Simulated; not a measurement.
# Lu2Co4, r2SCAN: a self-consistent calculation at fixed positions

Program: an electronic-structure code (development build), plane waves with its own PAW datasets. The cell is strained, with displaced atoms. It was generated, and needn't be a real material.

## Input

Lengths are in Å, energies in eV and positions fractional. Keys for the starting density, mixing and convergence are left out.

```yaml
crystal:
  lattice:
    - [-0.008563, 3.492405, 3.491043]
    - [3.486981, -6.4e-05, 3.482544]
    - [3.47892, 3.475845, 0.007996]
  atoms:
    - { symbol: Lu, position: [0.00599, 0.002548, 0.987242] }
    - { symbol: Lu, position: [0.260412, 0.248807, 0.232802] }
    - { symbol: Co, position: [0.616184, 0.634777, 0.626136] }
    - { symbol: Co, position: [0.124271, 0.616609, 0.616778] }
    - { symbol: Co, position: [0.623891, 0.613689, 0.121827] }
    - { symbol: Co, position: [0.629942, 0.127377, 0.64077] }
kpoints:
  mp_grid: { grid: [5, 5, 5], shift: [0.5, 0.0, 0.5] }
magnetization:
  spin_polarized: false
scf:
  occupations: { method: fermi_dirac }
  lower_state_search: "off"
hamiltonian:
  pseudopotentials: { kind: paw }
  xc: r2scan
basis:
  ecutwfc: 500
```

## Result

- Free energy: -50013.9134 eV per cell, -8335.6522 eV per atom (its zero depends on the PAW datasets)
- Energy extrapolated to zero smearing: -50013.7856 eV per cell
- Valence electrons: 118
- k-points at the start of the run: 63
- Spin: not polarised

Electrons near each atom are the smooth valence density's integral over a sphere (radii in Å: Lu 1.40, Co 1.39). The spheres may overlap, only waves up to 11 Å⁻¹ are summed, and the values aren't ionic charges.

| Atom | Electrons |
|---|---|
| Lu 1 | 23.04 |
| Lu 2 | 23.05 |
| Co 3 | 17.03 |
| Co 4 | 17.01 |
| Co 5 | 17.02 |
| Co 6 | 17.02 |

Long-wave Fourier components of the smooth valence density, as the integral over the cell of the density times exp(-iG·r), in electrons:

| h k l | d, Å | Re | Im |
|---|---|---|---|
| 1 0 0 | 4.037 | -1.91 | -0.67 |
| 0 1 0 | 4.024 | -0.91 | -0.83 |
| 1 1 1 | 4.024 | -0.37 | -0.38 |
| 0 0 1 | 4.011 | 2.56 | 2.75 |
| 0 1 1 | 3.487 | 0.89 | -1.00 |
| 1 0 1 | 3.484 | -2.24 | 0.10 |
| 1 1 0 | 3.483 | 0.83 | 0.09 |
| 1 -1 0 | 2.471 | 30.0 | -0.11 |
| 2 1 1 | 2.469 | 30.0 | -2.95 |
| 1 0 -1 | 2.464 | 29.7 | -2.22 |
| 1 2 1 | 2.464 | 29.9 | 7.37 |
| 1 1 2 | 2.459 | 29.4 | 1.96 |
| 0 1 -1 | 2.457 | 29.9 | -5.07 |
| 2 0 1 | 2.107 | 27.7 | 27.1 |

This state isn't known to be the ground state. Spin polarisation was switched off, and a magnetic state may lie much lower.
